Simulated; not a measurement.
# LiO3H3, BLYP: a self-consistent calculation at fixed positions

Program: an electronic-structure code (development build), plane waves with its own PAW datasets. The system is an isolated atom, molecule or cluster in a periodic box.

## Input

Lengths are in Å, energies in eV and positions fractional. Keys for the starting density, mixing and convergence are left out.

```yaml
crystal:
  lattice:
    - [11.521533, 0.0, 0.0]
    - [0.0, 10.857225, 0.0]
    - [0.0, 0.0, 11.510218]
  atoms:
    - { symbol: Li, position: [0.408842901, 0.607208122, 0.450186277] }
    - { symbol: O, position: [0.364860987, 0.452348999, 0.365219652] }
    - { symbol: H, position: [0.399308176, 0.387185301, 0.367161835] }
    - { symbol: O, position: [0.583486306, 0.612814699, 0.407716219] }
    - { symbol: H, position: [0.635139013, 0.544891487, 0.411941999] }
    - { symbol: O, position: [0.422487289, 0.560674132, 0.620724173] }
    - { symbol: H, position: [0.4568655, 0.489338352, 0.634780348] }
kpoints:
  mp_grid: { grid: [1, 1, 1], shift: [0.0, 0.0, 0.0] }
magnetization:
  spin_polarized: false
scf:
  occupations: { method: cold, width: 0.085 }
  lower_state_search: "off"
hamiltonian:
  pseudopotentials: { kind: paw }
  xc: blyp
basis:
  ecutwfc: 420
```

## Result

- Free energy: -1954.9507 eV per cell, -279.2787 eV per atom (its zero depends on the PAW datasets)
- Energy extrapolated to zero smearing: -1954.9314 eV per cell
- Valence electrons: 24
- k-points at the start of the run: 1
- Spin: not polarised

Electrons near each atom are the smooth valence density's integral over a sphere (radii in Å: Li 1.40, O 0.95, H 0.66). The spheres may overlap, only waves up to 11 Å⁻¹ are summed, and the values aren't ionic charges.

| Atom | Electrons |
|---|---|
| Li 1 | 2.87 |
| O 2 | 5.77 |
| H 3 | 1.56 |
| O 4 | 5.60 |
| H 5 | 1.10 |
| O 6 | 5.68 |
| H 7 | 1.29 |

Long-wave Fourier components of the smooth valence density, as its integral over the cell times exp(-iG·r), in electrons:

| h k l | d, Å | Re | Im |
|---|---|---|---|
| 1 0 0 | 11.521 | -18.9 | -5.89 |
| 0 0 1 | 11.510 | -17.8 | -4.91 |
| 0 1 0 | 10.857 | -20.4 | 5.72 |
| 1 0 1 | 8.143 | 14.0 | 6.66 |
| 1 0 -1 | 8.143 | 14.2 | 0.75 |
| 1 1 0 | 7.902 | 14.0 | 0.55 |
| 1 -1 0 | 7.902 | 17.9 | 11.0 |
| 0 1 1 | 7.898 | 14.4 | -1.14 |
| 0 1 -1 | 7.898 | 15.5 | -8.76 |
| 1 1 1 | 6.514 | -9.88 | 1.43 |
| 1 1 -1 | 6.514 | -11.0 | 0.05 |
| 1 -1 1 | 6.514 | -13.0 | -13.0 |
| 1 -1 -1 | 6.514 | -13.3 | -3.15 |
| 2 0 0 | 5.761 | 7.03 | 7.85 |

This state isn't known to be the ground state.
